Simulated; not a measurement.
# Zr6P2O8, PBE: a self-consistent calculation at fixed positions

Program: an electronic-structure code (development build), plane waves with its own PAW datasets. The cell is a known structure type with other elements put in, at an estimated volume. It was generated, and needn't be a real material.

## Input

Lengths are in Å, energies in eV and positions fractional. Keys for the starting density, mixing and convergence are left out.

```yaml
crystal:
  lattice:
    - [6.518618, 0.0, 0.0]
    - [0.0, 5.585224, 0.0]
    - [0.0, 0.0, 5.175879]
  atoms:
    - { symbol: Zr, position: [0.2481, 0.3277, 0.986] }
    - { symbol: Zr, position: [0.2519, 0.6723, 0.486] }
    - { symbol: Zr, position: [0.7519, 0.3277, 0.986] }
    - { symbol: Zr, position: [0.7481, 0.6723, 0.486] }
    - { symbol: Zr, position: [0.5, 0.8428, 0.9893] }
    - { symbol: Zr, position: [0.0, 0.1572, 0.4893] }
    - { symbol: P, position: [0.0, 0.8243, 0.0] }
    - { symbol: P, position: [0.5, 0.1757, 0.5] }
    - { symbol: O, position: [0.20777, 0.68676, 0.8961] }
    - { symbol: O, position: [0.29223, 0.31324, 0.3961] }
    - { symbol: O, position: [0.79223, 0.68676, 0.8961] }
    - { symbol: O, position: [0.70777, 0.31324, 0.3961] }
    - { symbol: O, position: [0.0, 0.1052, 0.9004] }
    - { symbol: O, position: [0.5, 0.8948, 0.4004] }
    - { symbol: O, position: [0.5, 0.1814, 0.8172] }
    - { symbol: O, position: [0.0, 0.8186, 0.3172] }
kpoints:
  mp_grid: { grid: [3, 3, 4], shift: [0.5, 0.5, 0.0] }
magnetization:
  spin_polarized: false
scf:
  occupations: { method: fermi_dirac }
  lower_state_search: "off"
hamiltonian:
  pseudopotentials: { kind: paw }
  xc: pbe
basis:
  ecutwfc: 420
```

## Result

- Free energy: -31148.7588 eV per cell, -1946.7974 eV per atom (its zero depends on the PAW datasets)
- Energy extrapolated to zero smearing: -31148.5458 eV per cell
- Valence electrons: 130
- k-points at the start of the run: 12
- Spin: not polarised

Electrons near each atom are the smooth valence density's integral over a sphere (radii in Å: Zr 1.40, P 1.39, O 0.95). The spheres may overlap, only waves up to 11 Å⁻¹ are summed, and the values aren't ionic charges.

| Atom | Electrons |
|---|---|
| Zr 1 | 10.64 |
| Zr 2 | 10.64 |
| Zr 3 | 10.64 |
| Zr 4 | 10.64 |
| Zr 5 | 10.55 |
| Zr 6 | 10.55 |
| P 7 | 7.94 |
| P 8 | 7.94 |
| O 9 | 5.93 |
| O 10 | 5.93 |
| O 11 | 5.93 |
| O 12 | 5.93 |
| O 13 | 5.94 |
| O 14 | 5.94 |
| O 15 | 6.03 |
| O 16 | 6.03 |

Long-wave Fourier components of the smooth valence density, as its integral over the cell times exp(-iG·r), in electrons:

| h k l | d, Å | Re | Im |
|---|---|---|---|
| 0 1 0 | 5.585 | 0.36 | 0.00 |
| 1 1 0 | 4.241 | 0.00 | -1.22 |
| 1 -1 0 | 4.241 | 0.00 | 1.22 |
| 1 0 1 | 4.053 | -2.16 | -1.03 |
| 1 0 -1 | 4.053 | -2.16 | 1.03 |
| 0 1 1 | 3.796 | 2.06 | -3.89 |
| 0 1 -1 | 3.796 | -2.06 | -3.89 |
| 1 1 1 | 3.281 | -2.78 | -0.87 |
| 1 1 -1 | 3.281 | -2.78 | 0.87 |
| 1 -1 1 | 3.281 | -2.78 | -0.87 |
| 1 -1 -1 | 3.281 | -2.78 | 0.87 |
| 2 0 0 | 3.259 | -6.38 | 0.00 |
| 2 1 0 | 2.815 | 33.1 | 0.00 |
| 2 -1 0 | 2.815 | 33.1 | 0.00 |

This state isn't known to be the ground state.
